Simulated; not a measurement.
# Ru8Tb4Si8, PBE: a self-consistent calculation at fixed positions

Program: an electronic-structure code (development build), plane waves with its own PAW datasets. The cell is a slab in vacuum. It was generated, and needn't be a real material.

## Input

Lengths are in Å, energies in eV and positions fractional. Keys for the starting density, mixing and convergence are left out.

```yaml
crystal:
  lattice:
    - [4.198452, 0.0, 0.0]
    - [2.160601, 5.242167, 0.0]
    - [0.0, 0.0, 27.69191]
  atoms:
    - { symbol: Ru, position: [0.142869, 0.692468, 0.090529] }
    - { symbol: Ru, position: [0.069639, 0.011578, 0.228443] }
    - { symbol: Ru, position: [0.868924, 0.288666, 0.358604] }
    - { symbol: Ru, position: [0.685799, 0.592681, 0.503646] }
    - { symbol: Ru, position: [0.715797, 0.556394, 0.023421] }
    - { symbol: Ru, position: [0.585316, 0.846269, 0.15811] }
    - { symbol: Ru, position: [0.399642, 0.144983, 0.302321] }
    - { symbol: Ru, position: [0.346735, 0.432314, 0.439029] }
    - { symbol: Tb, position: [0.884995, 0.265254, 0.120229] }
    - { symbol: Tb, position: [0.728186, 0.552175, 0.270753] }
    - { symbol: Tb, position: [0.593683, 0.881614, 0.40617] }
    - { symbol: Tb, position: [0.418539, 0.217769, 0.543605] }
    - { symbol: Si, position: [0.349467, 0.325963, 0.031665] }
    - { symbol: Si, position: [0.175123, 0.635284, 0.17731] }
    - { symbol: Si, position: [0.007557, 0.978207, 0.317572] }
    - { symbol: Si, position: [0.89912, 0.26945, 0.442212] }
    - { symbol: Si, position: [0.565436, 0.900172, 0.07718] }
    - { symbol: Si, position: [0.397183, 0.183611, 0.20463] }
    - { symbol: Si, position: [0.294797, 0.490298, 0.350513] }
    - { symbol: Si, position: [0.111404, 0.83352, 0.483907] }
kpoints:
  mp_grid: { grid: [5, 4, 1], shift: [0.5, 0.0, 0.0] }
magnetization:
  spin_polarized: false
scf:
  occupations: { method: fermi_dirac }
  lower_state_search: "off"
hamiltonian:
  pseudopotentials: { kind: paw }
  xc: pbe
basis:
  ecutwfc: 420
```

## Result

- Free energy: -91876.6757 eV per cell, -4593.8338 eV per atom (its zero depends on the PAW datasets)
- Energy extrapolated to zero smearing: -91874.8750 eV per cell
- Valence electrons: 236
- k-points at the start of the run: 11
- Spin: not polarised

Electrons near each atom are the smooth valence density's integral over a sphere (radii in Å: Ru 1.40, Tb 1.40, Si 1.40). The spheres may overlap, only waves up to 11 Å⁻¹ are summed, and the values aren't ionic charges.

| Atom | Electrons |
|---|---|
| Ru 1 | 15.36 |
| Ru 2 | 15.50 |
| Ru 3 | 15.96 |
| Ru 4 | 15.22 |
| Ru 5 | 15.13 |
| Ru 6 | 15.60 |
| Ru 7 | 15.62 |
| Ru 8 | 15.57 |
| Tb 9 | 16.85 |
| Tb 10 | 16.88 |
| Tb 11 | 16.88 |
| Tb 12 | 16.80 |
| Si 13 | 3.41 |
| Si 14 | 3.77 |
| Si 15 | 4.69 |
| Si 16 | 4.24 |
| Si 17 | 4.06 |
| Si 18 | 4.31 |
| Si 19 | 4.02 |
| Si 20 | 3.54 |

Long-wave Fourier components of the smooth valence density, as its integral over the cell times exp(-iG·r), in electrons:

| h k l | d, Å | Re | Im |
|---|---|---|---|
| 0 0 1 | 27.692 | -29.7 | -128 |
| 0 0 2 | 13.846 | 20.6 | -8.24 |
| 0 0 3 | 9.231 | -18.9 | -29.7 |
| 0 0 4 | 6.923 | 6.30 | -20.9 |
| 0 0 5 | 5.538 | -20.0 | -0.92 |
| 0 1 0 | 5.242 | -15.1 | -11.1 |
| 0 1 1 | 5.151 | -3.70 | 16.9 |
| 0 1 -1 | 5.151 | 2.71 | 30.2 |
| 0 1 2 | 4.903 | -20.4 | 2.57 |
| 0 1 -2 | 4.903 | -46.5 | 8.20 |
| 0 0 6 | 4.615 | -6.82 | -0.89 |
| 0 1 3 | 4.558 | 6.77 | 4.53 |
| 0 1 -3 | 4.558 | -23.5 | -26.6 |
| 0 1 4 | 4.179 | -42.9 | 21.4 |

This state isn't known to be the ground state.
